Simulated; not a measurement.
# FeF6Rb2K, a composed functional +U: a self-consistent calculation at fixed positions

Program: an electronic-structure code (development build), plane waves with its own PAW datasets. The cell matches entry 1518173 of the Crystallography Open Database, at 1.046 times its volume per atom.

## Input

Lengths are in Å, energies in eV and positions fractional. Keys for the starting density, mixing and convergence are left out.

```yaml
crystal:
  lattice:
    - [0.0, 4.500986, 4.500986]
    - [4.500986, 0.0, 4.500986]
    - [4.500986, 4.500986, 0.0]
  atoms:
    - { symbol: Fe, position: [0.0, 0.0, 0.0] }
    - { symbol: F, position: [0.7843, 0.2157, 0.2157] }
    - { symbol: F, position: [0.2157, 0.7843, 0.2157] }
    - { symbol: F, position: [0.2157, 0.7843, 0.7843] }
    - { symbol: F, position: [0.7843, 0.2157, 0.7843] }
    - { symbol: F, position: [0.2157, 0.2157, 0.7843] }
    - { symbol: F, position: [0.7843, 0.7843, 0.2157] }
    - { symbol: Rb, position: [0.25, 0.25, 0.25] }
    - { symbol: Rb, position: [0.75, 0.75, 0.75] }
    - { symbol: K, position: [0.5, 0.5, 0.5] }
kpoints:
  mp_grid: { grid: [4, 4, 4], shift: [0.0, 0.0, 0.0] }
magnetization:
  spin_polarized: false
scf:
  occupations: { method: fermi_dirac }
  lower_state_search: "off"
hamiltonian:
  pseudopotentials: { kind: paw }
  xc: { exchange: r2scan, correlation: pbesol }
  hubbard:
    projectors: all-electron-ortho-atomic
    sites: [{ species: Fe, l: d, u_eff: 4.73 }]
basis:
  ecutwfc: 500
```

## Result

- Free energy: -17479.5243 eV per cell, -1747.9524 eV per atom (its zero depends on the PAW datasets)
- Energy extrapolated to zero smearing: -17479.3913 eV per cell
- Valence electrons: 85
- k-points at the start of the run: 8
- Spin: not polarised

Electrons near each atom are the smooth valence density's integral over a sphere (radii in Å: Fe 1.40, F 0.96, Rb 1.40, K 1.40). The spheres may overlap, only waves up to 11 Å⁻¹ are summed, and the values aren't ionic charges.

| Atom | Electrons |
|---|---|
| Fe 1 | 16.14 |
| F 2 | 6.73 |
| F 3 | 6.73 |
| F 4 | 6.73 |
| F 5 | 6.73 |
| F 6 | 6.73 |
| F 7 | 6.73 |
| Rb 8 | 7.44 |
| Rb 9 | 7.44 |
| K 10 | 7.91 |

Eigenvalues of the Hubbard occupation matrices (for one spin):

- Fe 1 3d: 0.17 0.17 0.90 0.90 0.90

Long-wave Fourier components of the smooth valence density, as its integral over the cell times exp(-iG·r), in electrons:

| h k l | d, Å | Re | Im |
|---|---|---|---|
| 0 0 1 | 5.197 | 15.1 | 0.00 |
| 0 1 0 | 5.197 | 15.1 | 0.00 |
| 1 0 0 | 5.197 | 15.1 | 0.00 |
| 1 1 1 | 5.197 | 15.1 | 0.00 |
| 0 1 1 | 4.501 | 21.8 | 0.00 |
| 1 0 1 | 4.501 | 21.8 | 0.00 |
| 1 1 0 | 4.501 | 21.8 | 0.00 |
| 0 1 -1 | 3.183 | 16.5 | 0.00 |
| 1 0 -1 | 3.183 | 16.5 | 0.00 |
| 1 1 2 | 3.183 | 16.5 | 0.00 |
| 1 2 1 | 3.183 | 16.5 | 0.00 |
| 1 -1 0 | 3.183 | 16.5 | 0.00 |
| 2 1 1 | 3.183 | 16.5 | 0.00 |
| 0 1 2 | 2.714 | 4.11 | 0.00 |

A later search on this cell and these settings reached a state 24 meV per atom lower, so the state above isn't the ground state.
